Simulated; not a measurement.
# Nb6Pb2, LDA with spin-orbit coupling: a self-consistent calculation at fixed positions

Program: an electronic-structure code (development build), plane waves with its own PAW datasets. The cell is strained, with displaced atoms. It was generated, and needn't be a real material.

## Input

Lengths are in Å, energies in eV and positions fractional. Keys for the starting density, mixing and convergence are left out.

```yaml
crystal:
  lattice:
    - [5.286907, 0.007074, 0.007372]
    - [0.007074, 5.274348, -0.032346]
    - [0.007372, -0.032346, 5.280196]
  atoms:
    - { symbol: Nb, position: [0.236056, 0.985507, 0.505262] }
    - { symbol: Nb, position: [0.500544, 0.748248, 0.004313] }
    - { symbol: Nb, position: [0.754827, 0.995294, 0.495279] }
    - { symbol: Nb, position: [0.494913, 0.258049, 0.003505] }
    - { symbol: Nb, position: [0.010954, 0.50553, 0.741244] }
    - { symbol: Nb, position: [0.99976, 0.505424, 0.251368] }
    - { symbol: Pb, position: [0.005433, 0.990405, 0.00823] }
    - { symbol: Pb, position: [0.504748, 0.497629, 0.491988] }
kpoints:
  mp_grid: { grid: [4, 4, 4], shift: [0.5, 0.0, 0.0] }
magnetization:
  noncollinear: true
  spin_orbit: true
scf:
  occupations: { method: cold, width: 0.0707 }
hamiltonian:
  pseudopotentials: { kind: paw_fr }
  xc: lda
basis:
  ecutwfc: 420
```

## Result

- Free energy: -49939.2346 eV per cell, -6242.4043 eV per atom (its zero depends on the PAW datasets)
- Energy extrapolated to zero smearing: -49939.2327 eV per cell
- Valence electrons: 106
- k-points at the start of the run: 32
- Spin: spinor wavefunctions, with every site's spin moment under 0.01 μB

Electrons near each atom are the smooth valence density's integral over a sphere (radii in Å: Nb 1.40, Pb 1.40). The spheres may overlap, only waves up to 11 Å⁻¹ are summed, and the values aren't ionic charges.

| Atom | Electrons |
|---|---|
| Nb 1 | 11.52 |
| Nb 2 | 11.50 |
| Nb 3 | 11.50 |
| Nb 4 | 11.48 |
| Nb 5 | 11.49 |
| Nb 6 | 11.52 |
| Pb 7 | 12.52 |
| Pb 8 | 12.52 |

Long-wave Fourier components of the smooth valence density, as its integral over the cell times exp(-iG·r), in electrons:

| h k l | d, Å | Re | Im |
|---|---|---|---|
| 1 0 0 | 5.287 | 1.23 | -1.01 |
| 0 0 1 | 5.280 | -0.69 | -1.64 |
| 0 1 0 | 5.274 | -0.69 | 2.50 |
| 0 1 -1 | 3.755 | 1.42 | -0.39 |
| 1 0 1 | 3.741 | 1.01 | -0.44 |
| 1 1 0 | 3.739 | 3.28 | 1.39 |
| 1 0 -1 | 3.731 | -1.24 | -1.21 |
| 1 -1 0 | 3.729 | 2.74 | -1.28 |
| 0 1 1 | 3.709 | 1.51 | -0.30 |
| 1 -1 1 | 3.061 | 0.64 | -1.15 |
| 1 1 -1 | 3.061 | -0.54 | 0.86 |
| 1 1 1 | 3.042 | -0.71 | -0.54 |
| 1 -1 -1 | 3.031 | 0.77 | 0.46 |
| 2 0 0 | 2.643 | 24.7 | -1.94 |

This state isn't known to be the ground state.
